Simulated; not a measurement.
# NdB2Ru3, PBE: a self-consistent calculation at fixed positions

Program: an electronic-structure code (development build), plane waves with its own PAW datasets. The cell is disordered. It was generated, and needn't be a real material.

## Input

Lengths are in Å, energies in eV and positions fractional. Keys for the starting density, mixing and convergence are left out.

```yaml
crystal:
  lattice:
    - [5.255717, 1.562931, 0.574066]
    - [0.267502, 3.909686, 0.433777]
    - [-0.978776, 0.380795, 4.51245]
  atoms:
    - { symbol: Nd, position: [0.052676, 0.672936, 0.487845] }
    - { symbol: B, position: [0.666116, 0.745753, 0.73821] }
    - { symbol: B, position: [0.696936, 0.743583, 0.107834] }
    - { symbol: Ru, position: [0.673136, 0.357114, 0.454501] }
    - { symbol: Ru, position: [0.383651, 0.025581, 0.352484] }
    - { symbol: Ru, position: [0.49609, 0.317346, 0.912458] }
kpoints:
  mp_grid: { grid: [4, 5, 4], shift: [0.5, 0.0, 0.5] }
magnetization:
  spin_polarized: false
scf:
  occupations: { method: fermi_dirac }
  lower_state_search: "off"
hamiltonian:
  pseudopotentials: { kind: paw }
  xc: pbe
basis:
  ecutwfc: 420
```

## Result

- Free energy: -25274.5845 eV per cell, -4212.4308 eV per atom (its zero depends on the PAW datasets)
- Energy extrapolated to zero smearing: -25274.3519 eV per cell
- Valence electrons: 68
- k-points at the start of the run: 40
- Spin: not polarised

Electrons near each atom are the smooth valence density's integral over a sphere (radii in Å: Nd 1.40, B 1.15, Ru 1.40). The spheres may overlap, only waves up to 11 Å⁻¹ are summed, and the values aren't ionic charges.

| Atom | Electrons |
|---|---|
| Nd 1 | 11.95 |
| B 2 | 3.17 |
| B 3 | 3.22 |
| Ru 4 | 15.78 |
| Ru 5 | 15.64 |
| Ru 6 | 15.50 |

Long-wave Fourier components of the smooth valence density, as its integral over the cell times exp(-iG·r), in electrons:

| h k l | d, Å | Re | Im |
|---|---|---|---|
| 1 0 0 | 5.090 | -21.3 | 3.37 |
| 0 0 1 | 4.510 | -17.1 | -7.01 |
| 1 0 -1 | 3.661 | -3.91 | -2.64 |
| 1 1 0 | 3.659 | 1.46 | 8.58 |
| 0 1 0 | 3.595 | -4.42 | -10.1 |
| 0 1 1 | 3.165 | 0.97 | -12.6 |
| 1 0 1 | 3.148 | -9.72 | -0.33 |
| 1 1 1 | 3.011 | -9.40 | 11.2 |
| 1 1 -1 | 2.697 | 6.80 | 0.40 |
| 2 1 0 | 2.589 | -0.58 | 12.0 |
| 0 1 -1 | 2.554 | -1.47 | 3.17 |
| 2 0 0 | 2.545 | 7.09 | -2.73 |
| 1 -1 0 | 2.522 | -6.64 | -23.5 |
| 1 -1 -1 | 2.451 | 16.5 | 0.86 |

This state isn't known to be the ground state.
